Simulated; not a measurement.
# Se4F2Al2, r2SCAN: a self-consistent calculation at fixed positions

Program: an electronic-structure code (development build), plane waves with its own PAW datasets. The cell is a known structure type with other elements put in, then strained and with its atoms displaced. It was generated, and needn't be a real material.

## Input

Lengths are in Å, energies in eV and positions fractional. Keys for the starting density, mixing and convergence are left out.

```yaml
crystal:
  lattice:
    - [-0.029408, 5.513105, -0.071039]
    - [5.68695, -0.029408, -0.023574]
    - [2.85169, 2.810914, -5.416085]
  atoms:
    - { symbol: Se, position: [0.387558, 0.374785, 0.782484] }
    - { symbol: Se, position: [0.575523, 0.125961, 0.265471] }
    - { symbol: Se, position: [0.879259, 0.908626, 0.730069] }
    - { symbol: Se, position: [0.174328, 0.645508, 0.220291] }
    - { symbol: F, position: [0.01581, 0.021796, 0.996537] }
    - { symbol: F, position: [0.729651, 0.231599, 0.495807] }
    - { symbol: Al, position: [0.494985, 0.509633, 0.015281] }
    - { symbol: Al, position: [0.245045, 0.751379, 0.500951] }
kpoints:
  mp_grid: { grid: [4, 4, 4], shift: [0.0, 0.5, 0.0] }
magnetization:
  spin_polarized: false
scf:
  occupations: { method: fermi_dirac }
  lower_state_search: "off"
hamiltonian:
  pseudopotentials: { kind: paw }
  xc: r2scan
basis:
  ecutwfc: 500
```

## Result

- Free energy: -24609.9468 eV per cell, -3076.2433 eV per atom (its zero depends on the PAW datasets)
- Energy extrapolated to zero smearing: -24609.8457 eV per cell
- Valence electrons: 84
- k-points at the start of the run: 32
- Spin: not polarised

Electrons near each atom are the smooth valence density's integral over a sphere (radii in Å: Se 1.40, F 0.96, Al 1.40). The spheres may overlap, only waves up to 11 Å⁻¹ are summed, and the values aren't ionic charges.

| Atom | Electrons |
|---|---|
| Se 1 | 14.94 |
| Se 2 | 15.08 |
| Se 3 | 14.88 |
| Se 4 | 15.16 |
| F 5 | 6.60 |
| F 6 | 6.60 |
| Al 7 | 2.71 |
| Al 8 | 2.30 |

Long-wave Fourier components of the smooth valence density, as its integral over the cell times exp(-iG·r), in electrons:

| h k l | d, Å | Re | Im |
|---|---|---|---|
| 0 0 1 | 5.367 | 2.36 | -0.40 |
| 0 1 1 | 5.043 | 1.13 | 5.02 |
| 0 1 0 | 5.007 | 8.64 | -6.76 |
| 1 0 1 | 4.955 | -1.59 | -5.48 |
| 1 0 0 | 4.852 | -2.22 | -1.23 |
| 1 -1 0 | 3.979 | 0.56 | -0.11 |
| 1 1 1 | 3.937 | 0.12 | 1.36 |
| 1 -1 1 | 3.216 | 9.68 | 44.8 |
| 1 1 2 | 3.212 | 7.47 | -43.5 |
| 1 -1 -1 | 3.177 | 14.8 | -42.9 |
| 1 1 0 | 3.138 | 16.8 | 42.8 |
| 0 1 2 | 3.040 | 12.0 | -5.89 |
| 1 0 2 | 3.037 | 9.05 | -0.84 |
| 0 1 -1 | 3.017 | -2.70 | 3.78 |

This state isn't known to be the ground state.
